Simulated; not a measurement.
# CsSbF6, PBE: a self-consistent calculation at fixed positions

Program: an electronic-structure code (development build), plane waves with its own PAW datasets. The cell is strained, with displaced atoms. It was generated, and needn't be a real material.

## Input

Lengths are in Å, energies in eV and positions fractional. Keys for the starting density, mixing and convergence are left out.

```yaml
crystal:
  lattice:
    - [3.836319, 2.204714, 2.66323]
    - [-3.843791, 2.201268, 2.676808]
    - [-0.00672, -4.415404, 2.677826]
  atoms:
    - { symbol: Cs, position: [0.502851, 0.51699, 0.496489] }
    - { symbol: Sb, position: [0.009458, 0.016722, 0.003795] }
    - { symbol: F, position: [0.199077, 0.287442, 0.906657] }
    - { symbol: F, position: [0.928379, 0.198654, 0.275756] }
    - { symbol: F, position: [0.276474, 0.935805, 0.201791] }
    - { symbol: F, position: [0.783647, 0.715433, 0.086759] }
    - { symbol: F, position: [0.06609, 0.816131, 0.714884] }
    - { symbol: F, position: [0.712996, 0.079289, 0.801763] }
kpoints:
  mp_grid: { grid: [4, 4, 4], shift: [0.5, 0.0, 0.0] }
magnetization:
  spin_polarized: false
scf:
  occupations: { method: fermi_dirac }
  lower_state_search: "off"
hamiltonian:
  pseudopotentials: { kind: paw }
  xc: pbe
basis:
  ecutwfc: 420
```

## Result

- Free energy: -17007.3629 eV per cell, -2125.9204 eV per atom (its zero depends on the PAW datasets)
- Energy extrapolated to zero smearing: -17007.3629 eV per cell
- Valence electrons: 66
- k-points at the start of the run: 32
- Spin: not polarised

Electrons near each atom are the smooth valence density's integral over a sphere (radii in Å: Cs 1.40, Sb 1.40, F 0.96). The spheres may overlap, only waves up to 11 Å⁻¹ are summed, and the values aren't ionic charges.

| Atom | Electrons |
|---|---|
| Cs 1 | 6.70 |
| Sb 2 | 15.77 |
| F 3 | 6.84 |
| F 4 | 6.87 |
| F 5 | 6.86 |
| F 6 | 6.74 |
| F 7 | 6.82 |
| F 8 | 6.79 |

Long-wave Fourier components of the smooth valence density, as its integral over the cell times exp(-iG·r), in electrons:

| h k l | d, Å | Re | Im |
|---|---|---|---|
| 0 1 0 | 5.119 | 19.2 | -1.30 |
| 0 0 1 | 5.110 | 18.3 | -0.27 |
| 1 0 0 | 5.106 | 18.4 | -0.21 |
| 1 -1 0 | 3.840 | 17.2 | 0.89 |
| 1 0 -1 | 3.827 | 14.5 | -0.06 |
| 0 1 -1 | 3.824 | 14.5 | -1.86 |
| 0 1 1 | 3.439 | 13.7 | -1.74 |
| 1 0 1 | 3.429 | 13.1 | -0.22 |
| 1 1 0 | 3.425 | 12.8 | -2.82 |
| 1 -1 -1 | 3.074 | 12.3 | 1.10 |
| 1 -1 1 | 3.066 | 11.6 | 0.57 |
| 1 1 -1 | 3.056 | 13.1 | -1.44 |
| 1 1 1 | 2.673 | -20.0 | -1.59 |
| 0 2 0 | 2.559 | -0.68 | -1.77 |

This state isn't known to be the ground state.
